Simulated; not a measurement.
# YBaFe2O5, a composed functional: a self-consistent calculation at fixed positions

Program: an electronic-structure code (development build), plane waves with its own PAW datasets. The cell is a slab in vacuum. It was generated, and needn't be a real material.

## Input

Lengths are in Å, energies in eV and positions fractional. Keys for the starting density, mixing and convergence are left out.

```yaml
crystal:
  lattice:
    - [7.266198, 0.0, 0.0]
    - [0.030171, -3.788231, 0.0]
    - [0.0, 0.0, 19.28920046]
  atoms:
    - { symbol: "Y", position: [0.470288, 0.97637, 0.53657104] }
    - { symbol: Ba, position: [0.014714, 0.980105, 0.54623305] }
    - { symbol: Fe, position: [0.271685, 0.456992, 0.44947701], spin: 4.0 }
    - { symbol: Fe, position: [0.740496, 0.544185, 0.44066109], spin: -4.0 }
    - { symbol: O, position: [0.991722, 0.531439, 0.44574368] }
    - { symbol: O, position: [0.324324, 0.035133, 0.45064367] }
    - { symbol: O, position: [0.690248, 0.968937, 0.45760781] }
    - { symbol: O, position: [0.306008, 0.55186, 0.54026378] }
    - { symbol: O, position: [0.696626, 0.493939, 0.55933892] }
kpoints:
  mp_grid: { grid: [3, 5, 1], shift: [0.0, 0.5, 0.0] }
magnetization:
  spin_polarized: true
scf:
  occupations: { method: fermi_dirac }
hamiltonian:
  pseudopotentials: { kind: paw }
  xc: { exchange: r2scan, correlation: pbe }
efield:
  axis: 3
  dipole_correction: true
basis:
  ecutwfc: 500
```

## Result

- Free energy: -21640.0495 eV per cell, -2404.4499 eV per atom (its zero depends on the PAW datasets)
- Energy extrapolated to zero smearing: -21639.9993 eV per cell
- Valence electrons: 83
- k-points at the start of the run: 8
- Spin: collinear
- Total spin moment of the cell: about -0.5 μB

Electrons near each atom are the smooth valence density's integral over a sphere (radii in Å: Y 1.40, Ba 1.40, Fe 1.40, O 0.95). The spheres may overlap, only waves up to 11 Å⁻¹ are summed, and the values aren't ionic charges. The spin moments are the program's own, from other spheres that don't overlap.

| Atom | Electrons | Spin moment, μB |
|---|---|---|
| Y 1 | 9.38 | 0.01 |
| Ba 2 | 7.40 | 0.00 |
| Fe 3 | 16.74 | 2.90 |
| Fe 4 | 16.18 | -3.20 |
| O 5 | 5.72 | -0.12 |
| O 6 | 5.95 | 0.16 |
| O 7 | 5.83 | -0.20 |
| O 8 | 5.88 | 0.12 |
| O 9 | 5.58 | -0.18 |

Long-wave Fourier components of the smooth valence density, as the integral over the cell of the density times exp(-iG·r), in electrons:

| h k l | d, Å | Re | Im |
|---|---|---|---|
| 0 0 1 | 19.289 | -78.0 | -7.28 |
| 0 0 2 | 9.645 | 64.0 | 13.5 |
| 1 0 0 | 7.266 | -7.01 | -1.66 |
| 1 0 1 | 6.800 | 7.35 | 1.25 |
| 1 0 -1 | 6.800 | 6.34 | 2.78 |
| 0 0 3 | 6.430 | -43.9 | -17.8 |
| 1 0 2 | 5.803 | -7.28 | -1.45 |
| 1 0 -2 | 5.803 | -5.40 | -4.46 |
| 0 0 4 | 4.822 | 21.4 | 19.6 |
| 1 0 3 | 4.815 | 6.74 | 1.98 |
| 1 0 -3 | 4.815 | 4.25 | 6.30 |
| 1 0 4 | 4.018 | -5.68 | -2.47 |
| 1 0 -4 | 4.018 | -2.96 | -7.82 |
| 0 0 5 | 3.858 | -0.13 | -18.8 |

This state isn't known to be the ground state.
